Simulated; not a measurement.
# F6TiRb2K, PBE: a self-consistent calculation at fixed positions

Program: an electronic-structure code (development build), plane waves with its own PAW datasets. The cell matches entry 1540114 of the Crystallography Open Database, at 0.987 times its volume per atom.

## Input

Lengths are in Å, energies in eV and positions fractional. Keys for the starting density, mixing and convergence are left out.

```yaml
crystal:
  lattice:
    - [0.0, 4.435258, 4.435258]
    - [4.435258, 0.0, 4.435258]
    - [4.435258, 4.435258, 0.0]
  atoms:
    - { symbol: F, position: [0.7807, 0.2193, 0.2193] }
    - { symbol: F, position: [0.2193, 0.7807, 0.2193] }
    - { symbol: F, position: [0.2193, 0.7807, 0.7807] }
    - { symbol: F, position: [0.7807, 0.2193, 0.7807] }
    - { symbol: F, position: [0.2193, 0.2193, 0.7807] }
    - { symbol: F, position: [0.7807, 0.7807, 0.2193] }
    - { symbol: Ti, position: [0.0, 0.0, 0.0] }
    - { symbol: Rb, position: [0.25, 0.25, 0.25] }
    - { symbol: Rb, position: [0.75, 0.75, 0.75] }
    - { symbol: K, position: [0.5, 0.5, 0.5] }
kpoints:
  mp_grid: { grid: [4, 4, 4], shift: [0.0, 0.0, 0.0] }
magnetization:
  spin_polarized: false
scf:
  occupations: { method: fermi_dirac, width: 0.0134 }
  lower_state_search: "off"
hamiltonian:
  pseudopotentials: { kind: paw }
  xc: pbe
basis:
  ecutwfc: 420
```

## Result

- Free energy: -15435.6662 eV per cell, -1543.5666 eV per atom (its zero depends on the PAW datasets)
- Energy extrapolated to zero smearing: -15435.6562 eV per cell
- Valence electrons: 81
- k-points at the start of the run: 8
- Spin: not polarised

Electrons near each atom are the smooth valence density's integral over a sphere (radii in Å: F 0.96, Ti 1.40, Rb 1.40, K 1.40). The spheres may overlap, only waves up to 11 Å⁻¹ are summed, and the values aren't ionic charges.

| Atom | Electrons |
|---|---|
| F 1 | 6.73 |
| F 2 | 6.73 |
| F 3 | 6.73 |
| F 4 | 6.73 |
| F 5 | 6.73 |
| F 6 | 6.73 |
| Ti 7 | 11.90 |
| Rb 8 | 7.44 |
| Rb 9 | 7.44 |
| K 10 | 7.95 |

Long-wave Fourier components of the smooth valence density, as its integral over the cell times exp(-iG·r), in electrons:

| h k l | d, Å | Re | Im |
|---|---|---|---|
| 0 0 1 | 5.121 | 10.1 | 0.00 |
| 0 1 0 | 5.121 | 10.1 | 0.00 |
| 1 0 0 | 5.121 | 10.1 | 0.00 |
| 1 1 1 | 5.121 | 10.1 | 0.00 |
| 0 1 1 | 4.435 | 17.4 | 0.00 |
| 1 0 1 | 4.435 | 17.4 | 0.00 |
| 1 1 0 | 4.435 | 17.4 | 0.00 |
| 0 1 -1 | 3.136 | 11.9 | 0.00 |
| 1 0 -1 | 3.136 | 11.9 | 0.00 |
| 1 1 2 | 3.136 | 11.9 | 0.00 |
| 1 2 1 | 3.136 | 11.9 | 0.00 |
| 1 -1 0 | 3.136 | 11.9 | 0.00 |
| 2 1 1 | 3.136 | 11.9 | 0.00 |
| 0 1 2 | 2.675 | 0.37 | 0.00 |

This state isn't known to be the ground state.
